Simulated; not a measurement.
# As6Eu6, PBE: a self-consistent calculation at fixed positions

Program: an electronic-structure code (development build), plane waves with its own PAW datasets. The cell is a crystal's, with a point defect. It was generated, and needn't be a real material.

## Input

Lengths are in Å, energies in eV and positions fractional. Keys for the starting density, mixing and convergence are left out.

```yaml
crystal:
  lattice:
    - [7.997628, -0.000549, -0.002002]
    - [-3.999289, 6.927775, -0.000655]
    - [-0.001507, -0.00144, 6.018907]
  atoms:
    - { symbol: As, position: [0.639357, 0.996543, 0.502119] }
    - { symbol: Eu, position: [0.35759, 0.361836, 0.502622] }
    - { symbol: Eu, position: [0.000105, 0.64147, 0.494583] }
    - { symbol: As, position: [0.998657, 0.999142, 0.297504] }
    - { symbol: Eu, position: [0.001527, 0.996467, 0.705462] }
    - { symbol: Eu, position: [0.303169, 0.994928, 0.999582] }
    - { symbol: Eu, position: [0.687821, 0.69219, 0.003161] }
    - { symbol: Eu, position: [0.000614, 0.311726, 0.997339] }
    - { symbol: As, position: [0.333024, 0.660324, 0.207528] }
    - { symbol: As, position: [0.335077, 0.663545, 0.791138] }
    - { symbol: As, position: [0.659143, 0.327858, 0.196555] }
    - { symbol: As, position: [0.669902, 0.334751, 0.793345] }
kpoints:
  mp_grid: { grid: [3, 3, 3], shift: [0.0, 0.0, 0.0] }
magnetization:
  spin_polarized: false
scf:
  occupations: { method: fermi_dirac }
  lower_state_search: "off"
hamiltonian:
  pseudopotentials: { kind: paw }
  xc: pbe
basis:
  ecutwfc: 420
```

## Result

- Free energy: -81703.0607 eV per cell, -6808.5884 eV per atom (its zero depends on the PAW datasets)
- Energy extrapolated to zero smearing: -81700.7343 eV per cell
- Valence electrons: 192
- k-points at the start of the run: 14
- Spin: not polarised

Electrons near each atom are the smooth valence density's integral over a sphere (radii in Å: As 1.40, Eu 1.40). The spheres may overlap, only waves up to 11 Å⁻¹ are summed, and the values aren't ionic charges.

| Atom | Electrons |
|---|---|
| As 1 | 13.60 |
| Eu 2 | 14.75 |
| Eu 3 | 14.75 |
| As 4 | 14.27 |
| Eu 5 | 15.18 |
| Eu 6 | 14.79 |
| Eu 7 | 14.80 |
| Eu 8 | 14.80 |
| As 9 | 14.11 |
| As 10 | 14.09 |
| As 11 | 14.12 |
| As 12 | 14.10 |

Long-wave Fourier components of the smooth valence density, as its integral over the cell times exp(-iG·r), in electrons:

| h k l | d, Å | Re | Im |
|---|---|---|---|
| 0 1 0 | 6.928 | -0.50 | 0.92 |
| 1 -1 0 | 6.927 | 2.96 | -0.10 |
| 1 0 0 | 6.926 | 1.90 | -1.62 |
| 0 0 1 | 6.019 | 8.00 | 1.26 |
| 1 0 -1 | 4.545 | -7.28 | 0.43 |
| 0 1 -1 | 4.545 | -7.48 | -1.42 |
| 1 -1 -1 | 4.544 | -7.41 | -0.55 |
| 1 -1 1 | 4.543 | -7.67 | -0.46 |
| 0 1 1 | 4.542 | -6.44 | -0.60 |
| 1 0 1 | 4.542 | -7.58 | 1.49 |
| 1 -2 0 | 4.000 | 36.3 | -3.17 |
| 1 1 0 | 3.999 | 36.7 | 0.78 |
| 2 -1 0 | 3.999 | 35.6 | -1.56 |
| 0 2 0 | 3.464 | 2.43 | 1.31 |

This state isn't known to be the ground state.
